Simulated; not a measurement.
# TlS2Ru2, RPBE with spin-orbit coupling: a self-consistent calculation at fixed positions

Program: an electronic-structure code (development build), plane waves with its own PAW datasets. The cell is a known structure type with other elements put in, then strained and with its atoms displaced. It was generated, and needn't be a real material.

## Input

Lengths are in Å, energies in eV and positions fractional. Keys for the starting density, mixing and convergence are left out.

```yaml
crystal:
  lattice:
    - [0.007647, 3.728402, -0.063763]
    - [3.811289, 0.007647, -0.014949]
    - [1.935687, 1.97986, -6.689124]
  atoms:
    - { symbol: Tl, position: [0.983011, 0.003163, 0.000319] }
    - { symbol: S, position: [0.330753, 0.367657, 0.305392] }
    - { symbol: S, position: [0.622737, 0.635954, 0.708131] }
    - { symbol: Ru, position: [0.714639, 0.24531, 0.503907], spin: 2, spin_axis: [0.26738, 0.27348, -0.92397] }
    - { symbol: Ru, position: [0.236506, 0.785173, 0.518029], spin: 2, spin_axis: [0.26738, 0.27348, -0.92397] }
kpoints:
  mp_grid: { grid: [5, 5, 3], shift: [0.0, 0.5, 0.0] }
magnetization:
  noncollinear: true
  spin_orbit: true
scf:
  occupations: { method: fermi_dirac }
hamiltonian:
  pseudopotentials: { kind: paw_fr }
  xc: rpbe
basis:
  ecutwfc: 420
```

## Result

- Free energy: -25081.5610 eV per cell, -5016.3122 eV per atom (its zero depends on the PAW datasets)
- Energy extrapolated to zero smearing: -25081.5235 eV per cell
- Valence electrons: 57
- k-points at the start of the run: 75
- Spin: spinor wavefunctions, with every site's spin moment under 0.01 μB

Electrons near each atom are the smooth valence density's integral over a sphere (radii in Å: Tl 1.40, S 1.32, Ru 1.40). The spheres may overlap, only waves up to 11 Å⁻¹ are summed, and the values aren't ionic charges.

| Atom | Electrons |
|---|---|
| Tl 1 | 11.17 |
| S 2 | 5.72 |
| S 3 | 5.80 |
| Ru 4 | 15.68 |
| Ru 5 | 15.70 |

Long-wave Fourier components of the smooth valence density, as its integral over the cell times exp(-iG·r), in electrons:

| h k l | d, Å | Re | Im |
|---|---|---|---|
| 0 0 1 | 6.647 | -20.4 | 2.07 |
| 0 1 1 | 3.671 | 1.01 | 0.64 |
| 0 1 0 | 3.656 | 6.55 | -0.38 |
| 1 0 1 | 3.620 | 6.84 | 0.68 |
| 1 0 0 | 3.557 | 2.55 | 0.04 |
| 0 0 2 | 3.323 | 23.4 | -2.50 |
| 1 0 2 | 2.901 | 8.25 | 0.91 |
| 0 1 2 | 2.901 | 15.2 | -1.56 |
| 0 1 -1 | 2.878 | 9.44 | 0.05 |
| 1 0 -1 | 2.806 | 11.0 | 1.60 |
| 1 1 1 | 2.670 | -6.62 | 1.10 |
| 1 -1 0 | 2.659 | -6.59 | -2.84 |
| 1 1 2 | 2.503 | 19.4 | -0.86 |
| 1 -1 1 | 2.485 | 20.3 | 3.45 |

This state isn't known to be the ground state.
